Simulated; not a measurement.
# OMnK3, PBE0: a self-consistent calculation at fixed positions

Program: an electronic-structure code (development build), plane waves with its own PAW datasets. The cell is a known structure type with other elements put in, at an estimated volume. It was generated, and needn't be a real material.

## Input

Lengths are in Å, energies in eV and positions fractional. Keys for the starting density, mixing and convergence are left out.

```yaml
crystal:
  lattice:
    - [4.949379, 0.0, 0.0]
    - [0.0, 4.949379, 0.0]
    - [0.0, 0.0, 4.949379]
  atoms:
    - { symbol: O, position: [0.0, 0.0, 0.0] }
    - { symbol: Mn, position: [0.5, 0.5, 0.5] }
    - { symbol: K, position: [0.5, 0.0, 0.0] }
    - { symbol: K, position: [0.0, 0.5, 0.0] }
    - { symbol: K, position: [0.0, 0.0, 0.5] }
kpoints:
  mp_grid: { grid: [2, 2, 2], shift: [0, 0, 0] }
magnetization:
  spin_polarized: false
scf:
  occupations: { method: fermi_dirac }
hamiltonian:
  pseudopotentials: { kind: paw }
  xc: pbe0
basis:
  ecutwfc: 420
```

## Result

The hybrid ran on the mesh above. Its free energy and density were then corrected to a 4×4×4 mesh, by adding the change that a PBE run showed between the two meshes.

- Free energy: -9075.7780 eV per cell, -1815.1556 eV per atom (its zero depends on the PAW datasets)
- Valence electrons: 48
- k-points at the start of the run: 4
- Spin: not polarised

Electrons near each atom are the smooth valence density's integral over a sphere (radii in Å: O 0.95, Mn 1.40, K 1.40). The spheres may overlap, only waves up to 11 Å⁻¹ are summed, and the values aren't ionic charges.

| Atom | Electrons |
|---|---|
| O 1 | 5.66 |
| Mn 2 | 14.00 |
| K 3 | 7.97 |
| K 4 | 7.97 |
| K 5 | 7.97 |

Long-wave Fourier components of the smooth valence density, as its integral over the cell times exp(-iG·r), in electrons:

| h k l | d, Å | Re | Im |
|---|---|---|---|
| 0 0 1 | 4.949 | -0.05 | 0.00 |
| 0 1 0 | 4.949 | -0.05 | 0.00 |
| 1 0 0 | 4.949 | -0.05 | 0.00 |
| 0 1 1 | 3.500 | 10.9 | 0.00 |
| 0 1 -1 | 3.500 | 10.9 | 0.00 |
| 1 0 1 | 3.500 | 10.9 | 0.00 |
| 1 0 -1 | 3.500 | 10.9 | 0.00 |
| 1 1 0 | 3.500 | 10.9 | 0.00 |
| 1 -1 0 | 3.500 | 10.9 | 0.00 |
| 1 1 1 | 2.857 | -20.3 | 0.00 |
| 1 1 -1 | 2.857 | -20.3 | 0.00 |
| 1 -1 1 | 2.857 | -20.3 | 0.00 |
| 1 -1 -1 | 2.857 | -20.3 | 0.00 |
| 0 0 2 | 2.475 | 25.3 | 0.00 |

This state isn't known to be the ground state.
